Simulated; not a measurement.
# Se4In2ZnRu2LiO6Ag3, PBE: a self-consistent calculation at fixed positions

Program: an electronic-structure code (development build), plane waves with its own PAW datasets. The cell is a stack of two films. It was generated, and needn't be a real material.

## Input

Lengths are in Å, energies in eV and positions fractional. Keys for the starting density, mixing and convergence are left out.

```yaml
crystal:
  lattice:
    - [6.324473, -0.116041, -0.055985]
    - [1.332693, 5.170228, -0.051095]
    - [-0.084021, -0.075248, 10.550152]
  atoms:
    - { symbol: Se, position: [0.792428, 0.429379, 0.321091] }
    - { symbol: Se, position: [0.173903, 0.807187, 0.15834] }
    - { symbol: Se, position: [0.594591, 0.066995, 0.062043] }
    - { symbol: Se, position: [0.394566, 0.165547, 0.478097] }
    - { symbol: In, position: [0.463239, 0.849829, 0.260187] }
    - { symbol: Zn, position: [0.883772, 0.168651, 0.139305] }
    - { symbol: In, position: [0.050164, 0.574901, 0.378498] }
    - { symbol: Ru, position: [0.446167, 0.203162, 0.799631] }
    - { symbol: Ru, position: [0.415225, 0.677901, 0.658293] }
    - { symbol: Li, position: [0.51754, 0.687736, 0.942434] }
    - { symbol: O, position: [0.273992, 0.385545, 0.683723] }
    - { symbol: O, position: [0.622399, 0.480451, 0.774129] }
    - { symbol: O, position: [0.349297, 0.319608, 0.975294] }
    - { symbol: O, position: [0.574427, 0.996112, 0.629004] }
    - { symbol: O, position: [0.685677, 0.967138, 0.917624] }
    - { symbol: O, position: [0.306517, 0.894881, 0.825193] }
    - { symbol: Ag, position: [0.878643, 0.909585, 0.59845] }
    - { symbol: Ag, position: [0.972359, 0.953712, 0.852142] }
    - { symbol: Ag, position: [0.976312, 0.399328, 0.735513] }
kpoints:
  mp_grid: { grid: [3, 4, 2], shift: [0.0, 0.0, 0.0] }
magnetization:
  spin_polarized: false
scf:
  occupations: { method: fermi_dirac }
  lower_state_search: "off"
hamiltonian:
  pseudopotentials: { kind: paw }
  xc: pbe
basis:
  ecutwfc: 420
```

## Result

- Free energy: -74512.5866 eV per cell, -3921.7151 eV per atom (its zero depends on the PAW datasets)
- Energy extrapolated to zero smearing: -74512.3665 eV per cell
- Valence electrons: 230
- k-points at the start of the run: 14
- Spin: not polarised

Electrons near each atom are the smooth valence density's integral over a sphere (radii in Å: Se 1.40, In 1.40, Zn 1.40, Ru 1.40, Li 1.40, O 0.95, Ag 1.40). The spheres may overlap, only waves up to 11 Å⁻¹ are summed, and the values aren't ionic charges.

| Atom | Electrons |
|---|---|
| Se 1 | 15.56 |
| Se 2 | 15.38 |
| Se 3 | 16.09 |
| Se 4 | 14.91 |
| In 5 | 11.75 |
| Zn 6 | 11.62 |
| In 7 | 11.87 |
| Ru 8 | 15.83 |
| Ru 9 | 15.19 |
| Li 10 | 3.17 |
| O 11 | 5.84 |
| O 12 | 5.66 |
| O 13 | 5.54 |
| O 14 | 5.68 |
| O 15 | 5.91 |
| O 16 | 5.62 |
| Ag 17 | 18.23 |
| Ag 18 | 18.31 |
| Ag 19 | 18.17 |

Long-wave Fourier components of the smooth valence density, as its integral over the cell times exp(-iG·r), in electrons:

| h k l | d, Å | Re | Im |
|---|---|---|---|
| 0 0 1 | 10.548 | -0.20 | 31.8 |
| 1 0 0 | 6.153 | -3.88 | 3.35 |
| 1 0 -1 | 5.345 | -8.47 | 6.70 |
| 1 0 1 | 5.285 | 1.21 | 0.19 |
| 0 0 2 | 5.274 | -37.2 | -8.70 |
| 0 1 0 | 5.193 | 30.4 | -5.57 |
| 0 1 -1 | 4.687 | 16.5 | -10.7 |
| 0 1 1 | 4.632 | 34.5 | -1.54 |
| 1 1 0 | 4.518 | -2.00 | 18.8 |
| 1 1 -1 | 4.187 | 41.1 | 10.7 |
| 1 1 1 | 4.120 | 3.27 | -0.38 |
| 1 0 -2 | 4.030 | -15.2 | -2.57 |
| 1 0 2 | 3.979 | -15.8 | 7.17 |
| 0 1 -2 | 3.728 | 14.8 | 10.2 |

This state isn't known to be the ground state.
